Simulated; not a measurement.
# Rh6P4Mg, r2SCAN: a self-consistent calculation at fixed positions

Program: an electronic-structure code (development build), plane waves with its own PAW datasets. The cell matches entry 1522253 of the Crystallography Open Database, at 1.015 times its volume per atom.

## Input

Lengths are in Å, energies in eV and positions fractional. Keys for the starting density, mixing and convergence are left out.

```yaml
crystal:
  lattice:
    - [3.532301, 6.118122, 0.0]
    - [-3.532301, 6.118122, 0.0]
    - [0.0, 0.0, 3.536824]
  atoms:
    - { symbol: Rh, position: [0.1925, 0.615, 0.5] }
    - { symbol: Rh, position: [0.615, 0.1925, 0.5] }
    - { symbol: Rh, position: [0.1925, 0.1925, 0.5] }
    - { symbol: Rh, position: [0.5344, 0.9312, 0.0] }
    - { symbol: Rh, position: [0.9312, 0.5344, 0.0] }
    - { symbol: Rh, position: [0.5344, 0.5344, 0.0] }
    - { symbol: P, position: [0.3333, 0.3334, 0.0] }
    - { symbol: Mg, position: [0.0, 0.0, 0.0] }
    - { symbol: P, position: [0.814, 0.372, 0.5] }
    - { symbol: P, position: [0.372, 0.814, 0.5] }
    - { symbol: P, position: [0.814, 0.814, 0.5] }
kpoints:
  mp_grid: { grid: [3, 3, 5], shift: [0.0, 0.0, 0.0] }
magnetization:
  spin_polarized: false
scf:
  occupations: { method: fermi_dirac, width: 0.0649 }
  lower_state_search: "off"
hamiltonian:
  pseudopotentials: { kind: paw }
  xc: r2scan
basis:
  ecutwfc: 500
```

## Result

- Free energy: -43463.5778 eV per cell, -3951.2343 eV per atom (its zero depends on the PAW datasets)
- Energy extrapolated to zero smearing: -43463.5433 eV per cell
- Valence electrons: 132
- k-points at the start of the run: 12
- Spin: not polarised

Electrons near each atom are the smooth valence density's integral over a sphere (radii in Å: Rh 1.40, P 1.39, Mg 1.40). The spheres may overlap, only waves up to 11 Å⁻¹ are summed, and the values aren't ionic charges.

| Atom | Electrons |
|---|---|
| Rh 1 | 16.65 |
| Rh 2 | 16.64 |
| Rh 3 | 16.64 |
| Rh 4 | 16.58 |
| Rh 5 | 16.58 |
| Rh 6 | 16.58 |
| P 7 | 5.22 |
| Mg 8 | 8.89 |
| P 9 | 5.10 |
| P 10 | 5.10 |
| P 11 | 5.10 |

Long-wave Fourier components of the smooth valence density, as the integral over the cell of the density times exp(-iG·r), in electrons:

| h k l | d, Å | Re | Im |
|---|---|---|---|
| 0 1 0 | 6.118 | -9.07 | -4.43 |
| 1 1 0 | 6.118 | -9.07 | 4.44 |
| 1 0 0 | 6.118 | -9.07 | -4.44 |
| 0 0 1 | 3.537 | 2.82 | 0.00 |
| 1 2 0 | 3.532 | -8.66 | 0.00 |
| 1 -1 0 | 3.532 | -8.66 | 0.00 |
| 2 1 0 | 3.532 | -8.66 | 0.00 |
| 0 1 1 | 3.062 | -5.00 | 18.8 |
| 0 1 -1 | 3.062 | -5.00 | 18.8 |
| 1 0 1 | 3.062 | -5.00 | 18.8 |
| 1 0 -1 | 3.062 | -5.00 | 18.8 |
| 1 1 1 | 3.062 | -5.00 | -18.8 |
| 1 1 -1 | 3.062 | -5.00 | -18.8 |
| 0 2 0 | 3.059 | 15.4 | -20.2 |

This state isn't known to be the ground state.
